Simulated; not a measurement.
# NdO3V, r2SCAN: a self-consistent calculation at fixed positions

Program: an electronic-structure code (development build), plane waves with its own PAW datasets. The cell is strained, with displaced atoms. It was generated, and needn't be a real material.

## Input

Lengths are in Å, energies in eV and positions fractional. Keys for the starting density, mixing and convergence are left out.

```yaml
crystal:
  lattice:
    - [4.004627, 0.021302, 0.001275]
    - [0.021302, 3.867252, -0.058547]
    - [0.001275, -0.058547, 3.817007]
  atoms:
    - { symbol: Nd, position: [0.00615, 0.964234, 0.992447] }
    - { symbol: O, position: [0.500953, 0.50002, 0.055375] }
    - { symbol: O, position: [0.03163, 0.483804, 0.503451] }
    - { symbol: O, position: [0.50742, 0.992264, 0.531993] }
    - { symbol: V, position: [0.485478, 0.489631, 0.490735] }
kpoints:
  mp_grid: { grid: [5, 5, 5], shift: [0.0, 0.0, 0.0] }
magnetization:
  spin_polarized: false
scf:
  occupations: { method: tetrahedron }
hamiltonian:
  pseudopotentials: { kind: paw }
  xc: r2scan
basis:
  ecutwfc: 500
```

## Result

- Free energy: -11971.8917 eV per cell, -2394.3783 eV per atom (its zero depends on the PAW datasets)
- Valence electrons: 45
- k-points at the start of the run: 63
- Spin: not polarised

Electrons near each atom are the smooth valence density's integral over a sphere (radii in Å: Nd 1.40, O 0.95, V 1.40). The spheres may overlap, only waves up to 11 Å⁻¹ are summed, and the values aren't ionic charges.

| Atom | Electrons |
|---|---|
| Nd 1 | 11.45 |
| O 2 | 5.85 |
| O 3 | 5.77 |
| O 4 | 5.76 |
| V 5 | 13.94 |

Long-wave Fourier components of the smooth valence density, as the integral over the cell of the density times exp(-iG·r), in electrons:

| h k l | d, Å | Re | Im |
|---|---|---|---|
| 1 0 0 | 4.004 | -6.21 | -1.99 |
| 0 1 0 | 3.866 | -6.33 | 1.03 |
| 0 0 1 | 3.816 | -6.43 | -0.75 |
| 1 1 0 | 2.796 | 9.35 | 2.74 |
| 1 -1 0 | 2.766 | 9.41 | 0.32 |
| 1 0 1 | 2.764 | 9.58 | 2.62 |
| 1 0 -1 | 2.761 | 9.65 | -0.29 |
| 0 1 -1 | 2.758 | 9.67 | -0.92 |
| 0 1 1 | 2.675 | 9.04 | 4.88 |
| 1 1 -1 | 2.279 | 8.23 | 1.62 |
| 1 -1 1 | 2.264 | 7.80 | -4.92 |
| 1 1 1 | 2.233 | 7.98 | -2.78 |
| 1 -1 -1 | 2.216 | 7.61 | -0.45 |
| 2 0 0 | 2.002 | 17.7 | -0.71 |

This state isn't known to be the ground state. Spin polarisation was switched off, and a magnetic state may lie much lower.
